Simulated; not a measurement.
# Cs6B2P4, PBE: a self-consistent calculation at fixed positions

Program: an electronic-structure code (development build), plane waves with its own PAW datasets. The cell is a slab in vacuum. It was generated, and needn't be a real material.

## Input

Lengths are in Å, energies in eV and positions fractional. Keys for the starting density, mixing and convergence are left out.

```yaml
crystal:
  lattice:
    - [6.970383, 0.0, 0.0]
    - [0.140429, 7.031473, 0.0]
    - [0.0, 0.0, 23.86485654]
  atoms:
    - { symbol: Cs, position: [0.615925, 0.952771, 0.62734013] }
    - { symbol: Cs, position: [0.782195, 0.452759, 0.43742754] }
    - { symbol: Cs, position: [0.357451, 0.469918, 0.53954859] }
    - { symbol: Cs, position: [0.765603, 0.87065, 0.33005653] }
    - { symbol: Cs, position: [0.04046, 0.942818, 0.52590743] }
    - { symbol: Cs, position: [0.285809, 0.192635, 0.34383946] }
    - { symbol: B, position: [0.998104, 0.575894, 0.6302754] }
    - { symbol: B, position: [0.401412, 0.824662, 0.43573343] }
    - { symbol: P, position: [0.854325, 0.429811, 0.59146687] }
    - { symbol: P, position: [0.148058, 0.730936, 0.66994347] }
    - { symbol: P, position: [0.551102, 0.982337, 0.4765954] }
    - { symbol: P, position: [0.246563, 0.673888, 0.39452461] }
kpoints:
  mp_grid: { grid: [3, 3, 1], shift: [0.0, 0.0, 0.0] }
magnetization:
  spin_polarized: false
scf:
  occupations: { method: fermi_dirac }
hamiltonian:
  pseudopotentials: { kind: paw }
  xc: pbe
basis:
  ecutwfc: 420
```

## Result

- Free energy: -37361.4290 eV per cell, -3113.4524 eV per atom (its zero depends on the PAW datasets)
- Energy extrapolated to zero smearing: -37361.3061 eV per cell
- Valence electrons: 80
- k-points at the start of the run: 5
- Spin: not polarised

Electrons near each atom are the smooth valence density's integral over a sphere (radii in Å: Cs 1.40, B 1.15, P 1.39). The spheres may overlap, only waves up to 11 Å⁻¹ are summed, and the values aren't ionic charges.

| Atom | Electrons |
|---|---|
| Cs 1 | 6.68 |
| Cs 2 | 6.68 |
| Cs 3 | 6.69 |
| Cs 4 | 6.67 |
| Cs 5 | 6.69 |
| Cs 6 | 6.68 |
| B 7 | 3.11 |
| B 8 | 2.95 |
| P 9 | 4.67 |
| P 10 | 4.49 |
| P 11 | 4.58 |
| P 12 | 4.57 |

Long-wave Fourier components of the smooth valence density, as the integral over the cell of the density times exp(-iG·r), in electrons:

| h k l | d, Å | Re | Im |
|---|---|---|---|
| 0 0 1 | 23.865 | -60.7 | -4.02 |
| 0 0 2 | 11.932 | 20.1 | 2.48 |
| 0 0 3 | 7.955 | 9.38 | 2.80 |
| 0 1 0 | 7.032 | 3.50 | 10.2 |
| 1 0 0 | 6.969 | -0.54 | -0.10 |
| 0 1 1 | 6.745 | -4.13 | -10.2 |
| 0 1 -1 | 6.745 | 3.02 | -2.90 |
| 1 0 1 | 6.690 | 0.58 | 3.68 |
| 1 0 -1 | 6.690 | 1.69 | -3.43 |
| 0 1 2 | 6.058 | -1.79 | 2.02 |
| 0 1 -2 | 6.058 | -7.20 | -3.11 |
| 1 0 2 | 6.018 | 0.25 | -4.85 |
| 1 0 -2 | 6.018 | -4.15 | 4.24 |
| 0 0 4 | 5.966 | -12.4 | -5.47 |

This state isn't known to be the ground state.
